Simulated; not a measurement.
# BrOF, a composed functional: a self-consistent calculation at fixed positions

Program: an electronic-structure code (development build), plane waves with its own PAW datasets. The system is an isolated atom, molecule or cluster in a periodic box.

## Input

Lengths are in Å, energies in eV and positions fractional. Keys for the starting density, mixing and convergence are left out.

```yaml
crystal:
  lattice:
    - [8.23645, 0.0, 0.0]
    - [0.0, 9.768273, 0.0]
    - [0.0, 0.0, 9.342479]
  atoms:
    - { symbol: Br, position: [0.490828194, 0.507224836, 0.495768348] }
    - { symbol: O, position: [0.435862694, 0.632487643, 0.384262138] }
    - { symbol: F, position: [0.564137306, 0.367512357, 0.615737862] }
kpoints:
  mp_grid: { grid: [1, 1, 1], shift: [0.0, 0.0, 0.0] }
magnetization:
  spin_polarized: false
scf:
  occupations: { method: gaussian, width: 0.0458 }
  lower_state_search: "off"
hamiltonian:
  pseudopotentials: { kind: paw }
  xc: { exchange: rpw86, correlation: none }
basis:
  ecutwfc: 420
```

## Result

- Free energy: -4137.7677 eV per cell, -1379.2559 eV per atom (its zero depends on the PAW datasets)
- Energy extrapolated to zero smearing: -4137.7418 eV per cell
- Valence electrons: 20
- k-points at the start of the run: 1
- Spin: not polarised

Electrons near each atom are the smooth valence density's integral over a sphere (radii in Å: Br 1.40, O 0.95, F 0.96). The spheres may overlap, only waves up to 11 Å⁻¹ are summed, and the values aren't ionic charges.

| Atom | Electrons |
|---|---|
| Br 1 | 6.75 |
| O 2 | 5.52 |
| F 3 | 6.61 |

Long-wave Fourier components of the smooth valence density, as its integral over the cell times exp(-iG·r), in electrons:

| h k l | d, Å | Re | Im |
|---|---|---|---|
| 0 1 0 | 9.768 | -14.7 | -0.52 |
| 0 0 1 | 9.342 | -15.6 | 0.55 |
| 1 0 0 | 8.236 | -17.6 | 0.09 |
| 0 1 1 | 6.752 | 17.9 | 0.01 |
| 0 1 -1 | 6.752 | 5.47 | 0.69 |
| 1 1 0 | 6.297 | 16.6 | 0.51 |
| 1 -1 0 | 6.297 | 9.29 | -0.47 |
| 1 0 1 | 6.178 | 10.5 | -0.53 |
| 1 0 -1 | 6.178 | 17.0 | 0.50 |
| 1 1 1 | 5.221 | -16.3 | 0.13 |
| 1 1 -1 | 5.221 | -9.59 | -0.92 |
| 1 -1 1 | 5.221 | -0.09 | 0.38 |
| 1 -1 -1 | 5.221 | -15.3 | 0.16 |
| 0 2 0 | 4.884 | 3.41 | 0.66 |

This state isn't known to be the ground state.
